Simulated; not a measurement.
# CH4, r2SCAN: a self-consistent calculation at fixed positions

Program: an electronic-structure code (development build), plane waves with its own PAW datasets. The system is an isolated atom, molecule or cluster in a periodic box.

## Input

Lengths are in Å, energies in eV and positions fractional. Keys for the starting density, mixing and convergence are left out.

```yaml
crystal:
  lattice:
    - [9.772111, 0.0, 0.0]
    - [0.0, 10.010307, 0.0]
    - [0.0, 0.0, 9.931404]
  atoms:
    - { symbol: C, position: [0.498910101, 0.505751665, 0.487844641] }
    - { symbol: H, position: [0.428524471, 0.547205937, 0.421651239] }
    - { symbol: H, position: [0.555911465, 0.418327694, 0.442527543] }
    - { symbol: H, position: [0.45590247, 0.470711921, 0.578348761] }
    - { symbol: H, position: [0.571475529, 0.581672306, 0.51418421] }
kpoints:
  mp_grid: { grid: [1, 1, 1], shift: [0.0, 0.0, 0.0] }
magnetization:
  spin_polarized: false
scf:
  occupations: { method: fermi_dirac }
  lower_state_search: "off"
hamiltonian:
  pseudopotentials: { kind: paw }
  xc: r2scan
basis:
  ecutwfc: 500
```

## Result

- Free energy: -316.5739 eV per cell, -63.3148 eV per atom (its zero depends on the PAW datasets)
- Energy extrapolated to zero smearing: -316.5739 eV per cell
- Valence electrons: 8
- k-points at the start of the run: 1
- Spin: not polarised

Electrons near each atom are the smooth valence density's integral over a sphere (radii in Å: C 1.06, H 0.66). The spheres may overlap, only waves up to 11 Å⁻¹ are summed, and the values aren't ionic charges.

| Atom | Electrons |
|---|---|
| C 1 | 4.68 |
| H 2 | 0.94 |
| H 3 | 0.83 |
| H 4 | 0.92 |
| H 5 | 0.90 |

Long-wave Fourier components of the smooth valence density, as its integral over the cell times exp(-iG·r), in electrons:

| h k l | d, Å | Re | Im |
|---|---|---|---|
| 0 1 0 | 10.010 | -7.37 | 0.24 |
| 0 0 1 | 9.931 | -7.36 | -0.55 |
| 1 0 0 | 9.772 | -7.37 | 0.04 |
| 0 1 1 | 7.050 | 6.79 | 0.24 |
| 0 1 -1 | 7.050 | 6.77 | -0.73 |
| 1 1 0 | 6.993 | 6.82 | -0.17 |
| 1 -1 0 | 6.993 | 6.77 | 0.22 |
| 1 0 1 | 6.966 | 6.80 | 0.40 |
| 1 0 -1 | 6.966 | 6.78 | -0.57 |
| 1 1 1 | 5.718 | -6.29 | -0.33 |
| 1 1 -1 | 5.718 | -6.26 | 0.78 |
| 1 -1 1 | 5.718 | -6.25 | -0.49 |
| 1 -1 -1 | 5.718 | -6.26 | 0.13 |
| 0 2 0 | 5.005 | 5.76 | -0.41 |

This state isn't known to be the ground state.
